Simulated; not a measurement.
# K4H4O4, r2SCAN: a self-consistent calculation at fixed positions

Program: an electronic-structure code (development build), plane waves with its own PAW datasets. The cell matches entry 1538672 of the Crystallography Open Database, at 1.036 times its volume per atom.

## Input

Lengths are in Å, energies in eV and positions fractional. Keys for the starting density, mixing and convergence are left out.

```yaml
crystal:
  lattice:
    - [5.972748, 0.0, 0.0]
    - [0.0, 3.988577, 0.0]
    - [-2.718364, 0.0, 7.32511]
  atoms:
    - { symbol: K, position: [0.764, 0.257, 0.059] }
    - { symbol: K, position: [0.736, 0.757, 0.441] }
    - { symbol: K, position: [0.236, 0.743, 0.941] }
    - { symbol: K, position: [0.264, 0.243, 0.559] }
    - { symbol: H, position: [0.306, 0.139, 0.237] }
    - { symbol: H, position: [0.194, 0.639, 0.263] }
    - { symbol: H, position: [0.694, 0.861, 0.763] }
    - { symbol: H, position: [0.806, 0.361, 0.737] }
    - { symbol: O, position: [0.445, 0.264, 0.211] }
    - { symbol: O, position: [0.055, 0.764, 0.289] }
    - { symbol: O, position: [0.555, 0.736, 0.789] }
    - { symbol: O, position: [0.945, 0.236, 0.711] }
kpoints:
  mp_grid: { grid: [3, 5, 3], shift: [0.0, 0.0, 0.5] }
magnetization:
  spin_polarized: false
scf:
  occupations: { method: fermi_dirac, width: 0.0503 }
  lower_state_search: "off"
hamiltonian:
  pseudopotentials: { kind: paw }
  xc: r2scan
basis:
  ecutwfc: 500
```

## Result

- Free energy: -8514.2826 eV per cell, -709.5235 eV per atom (its zero depends on the PAW datasets)
- Energy extrapolated to zero smearing: -8514.2826 eV per cell
- Valence electrons: 64
- k-points at the start of the run: 15
- Spin: not polarised

Electrons near each atom are the smooth valence density's integral over a sphere (radii in Å: K 1.40, H 0.66, O 0.95). The spheres may overlap, only waves up to 11 Å⁻¹ are summed, and the values aren't ionic charges.

| Atom | Electrons |
|---|---|
| K 1 | 7.87 |
| K 2 | 7.87 |
| K 3 | 7.87 |
| K 4 | 7.87 |
| H 5 | 0.89 |
| H 6 | 0.89 |
| H 7 | 0.89 |
| H 8 | 0.89 |
| O 9 | 5.74 |
| O 10 | 5.74 |
| O 11 | 5.74 |
| O 12 | 5.74 |

Long-wave Fourier components of the smooth valence density, as the integral over the cell of the density times exp(-iG·r), in electrons:

| h k l | d, Å | Re | Im |
|---|---|---|---|
| 1 0 -1 | 5.458 | -2.96 | 0.00 |
| 1 0 1 | 3.849 | -3.35 | 0.00 |
| 0 0 2 | 3.663 | -3.09 | 0.00 |
| 0 1 1 | 3.503 | -1.20 | 0.00 |
| 0 1 -1 | 3.503 | -1.20 | 0.00 |
| 1 1 0 | 3.249 | 0.96 | 0.00 |
| 1 -1 0 | 3.249 | 0.96 | 0.00 |
| 1 1 -1 | 3.220 | 0.77 | 0.00 |
| 1 -1 -1 | 3.220 | -0.77 | 0.00 |
| 2 0 0 | 2.800 | -6.61 | 0.00 |
| 1 1 1 | 2.770 | 31.5 | 0.00 |
| 1 -1 1 | 2.770 | -31.5 | 0.00 |
| 2 0 -2 | 2.729 | -31.6 | 0.00 |
| 1 1 -2 | 2.718 | -0.41 | 0.00 |

This state isn't known to be the ground state.
